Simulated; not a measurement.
# AlAsSe4, Hartree-Fock: a self-consistent calculation at fixed positions

Program: an electronic-structure code (development build), plane waves with its own PAW datasets. The cell is a known structure type with other elements put in, at an estimated volume. It was generated, and needn't be a real material.

## Input

Lengths are in Å, energies in eV and positions fractional. Keys for the starting density, mixing and convergence are left out.

```yaml
crystal:
  lattice:
    - [-3.197475, 3.197475, 4.332905]
    - [3.197475, -3.197475, 4.332905]
    - [3.197475, 3.197475, -4.332905]
  atoms:
    - { symbol: Al, position: [0.0, 0.0, 0.0] }
    - { symbol: As, position: [0.25, 0.75, 0.5] }
    - { symbol: Se, position: [0.389, 0.35, 0.503] }
    - { symbol: Se, position: [0.65, 0.153, 0.039] }
    - { symbol: Se, position: [0.847, 0.886, 0.497] }
    - { symbol: Se, position: [0.114, 0.611, 0.961] }
kpoints:
  mp_grid: { grid: [2, 2, 3], shift: [0, 0, 0] }
magnetization:
  spin_polarized: false
scf:
  occupations: { method: cold, width: 0.047 }
hamiltonian:
  pseudopotentials: { kind: paw }
  xc: hf
basis:
  ecutwfc: 420
```

## Result

The hybrid ran on the mesh above. Its free energy and density were then corrected to a 4×4×4 mesh, by adding the change that a PBE run showed between the two meshes.

- Free energy: -27061.7549 eV per cell, -4510.2925 eV per atom (its zero depends on the PAW datasets)
- Valence electrons: 82
- k-points at the start of the run: 8
- Spin: not polarised

Electrons near each atom are the smooth valence density's integral over a sphere (radii in Å: Al 1.40, As 1.40, Se 1.40). The spheres may overlap, only waves up to 11 Å⁻¹ are summed, and the values aren't ionic charges.

| Atom | Electrons |
|---|---|
| Al 1 | 1.96 |
| As 2 | 13.57 |
| Se 3 | 14.81 |
| Se 4 | 14.80 |
| Se 5 | 14.81 |
| Se 6 | 14.81 |

Long-wave Fourier components of the smooth valence density, as its integral over the cell times exp(-iG·r), in electrons:

| h k l | d, Å | Re | Im |
|---|---|---|---|
| 0 1 0 | 5.146 | 1.07 | 7.99 |
| 0 1 -1 | 5.146 | 1.07 | -7.99 |
| 1 0 0 | 5.146 | 1.07 | -8.00 |
| 1 0 -1 | 5.146 | 1.08 | 7.99 |
| 0 0 1 | 4.522 | -11.4 | 0.00 |
| 1 -1 0 | 4.522 | -11.3 | 0.00 |
| 1 1 -1 | 4.333 | -6.16 | -0.01 |
| 1 -1 1 | 3.197 | -33.3 | 0.00 |
| 1 -1 -1 | 3.197 | -33.3 | 0.00 |
| 1 1 0 | 3.128 | 10.8 | 43.6 |
| 0 2 -1 | 3.128 | 10.8 | -43.6 |
| 1 1 -2 | 3.128 | 10.8 | 43.6 |
| 2 0 -1 | 3.128 | 10.8 | -43.6 |
| 0 1 1 | 2.716 | -6.46 | -12.9 |

This state isn't known to be the ground state.
